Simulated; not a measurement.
# Ni2Cs2Br6, PBE +U: a self-consistent calculation at fixed positions

Program: an electronic-structure code (development build), plane waves with its own PAW datasets. The cell is a known structure type with other elements put in, at an estimated volume. It was generated, and needn't be a real material.

## Input

Lengths are in Å, energies in eV and positions fractional. Keys for the starting density, mixing and convergence are left out.

```yaml
crystal:
  lattice:
    - [3.760725, 6.513765, 0.0]
    - [-3.760725, 6.513765, 0.0]
    - [0.0, 0.0, 6.279467]
  atoms:
    - { symbol: Ni, position: [0.0, 0.0, 0.0], spin: 2.0 }
    - { symbol: Ni, position: [0.0, 0.0, 0.5], spin: -2.0 }
    - { symbol: Cs, position: [0.3333, 0.3334, 0.75] }
    - { symbol: Cs, position: [0.6666, 0.6667, 0.25] }
    - { symbol: Br, position: [0.16, 0.16, 0.25] }
    - { symbol: Br, position: [0.84, 0.32, 0.75] }
    - { symbol: Br, position: [0.68, 0.16, 0.25] }
    - { symbol: Br, position: [0.84, 0.84, 0.75] }
    - { symbol: Br, position: [0.16, 0.68, 0.25] }
    - { symbol: Br, position: [0.32, 0.84, 0.75] }
kpoints:
  mp_grid: { grid: [3, 3, 3], shift: [0.0, 0.0, 0.0] }
magnetization:
  spin_polarized: true
scf:
  occupations: { method: fermi_dirac, width: 0.0279 }
hamiltonian:
  pseudopotentials: { kind: paw }
  xc: pbe
  hubbard:
    sites: [{ species: Ni, l: d, u_eff: 3.11 }]
    projectors: all-electron-ortho-atomic
basis:
  ecutwfc: 420
```

## Result

- Free energy: -39728.3997 eV per cell, -3972.8400 eV per atom (its zero depends on the PAW datasets)
- Energy extrapolated to zero smearing: -39728.3997 eV per cell
- Valence electrons: 96
- k-points at the start of the run: 10
- Spin: collinear
- Total spin moment of the cell: about 0.0 μB

Electrons near each atom are the smooth valence density's integral over a sphere (radii in Å: Ni 1.38, Cs 1.40, Br 1.40). The spheres may overlap, only waves up to 11 Å⁻¹ are summed, and the values aren't ionic charges. The spin moments are the program's own, from other spheres that don't overlap.

| Atom | Electrons | Spin moment, μB |
|---|---|---|
| Ni 1 | 17.10 | 1.53 |
| Ni 2 | 17.10 | -1.53 |
| Cs 3 | 6.68 | 0.00 |
| Cs 4 | 6.68 | 0.00 |
| Br 5 | 6.10 | 0.00 |
| Br 6 | 6.10 | 0.00 |
| Br 7 | 6.10 | 0.00 |
| Br 8 | 6.10 | 0.00 |
| Br 9 | 6.10 | 0.00 |
| Br 10 | 6.10 | 0.00 |

Long-wave Fourier components of the smooth valence density, as its integral over the cell times exp(-iG·r), in electrons:

| h k l | d, Å | Re | Im |
|---|---|---|---|
| 0 1 0 | 6.514 | 34.1 | 0.00 |
| 1 0 0 | 6.514 | 34.1 | 0.00 |
| 1 1 0 | 6.514 | 34.1 | 0.00 |
| 0 1 1 | 4.521 | 1.70 | 0.00 |
| 0 1 -1 | 4.521 | -1.70 | 0.00 |
| 1 0 1 | 4.521 | 1.70 | 0.00 |
| 1 0 -1 | 4.521 | -1.70 | 0.00 |
| 1 1 1 | 4.521 | -1.70 | 0.00 |
| 1 1 -1 | 4.521 | 1.70 | 0.00 |
| 1 -1 0 | 3.761 | 30.0 | 0.01 |
| 1 2 0 | 3.761 | 30.0 | 0.00 |
| 2 1 0 | 3.761 | 30.0 | 0.00 |
| 0 2 0 | 3.257 | 14.6 | 0.00 |
| 2 0 0 | 3.257 | 14.6 | 0.00 |

This state isn't known to be the ground state.
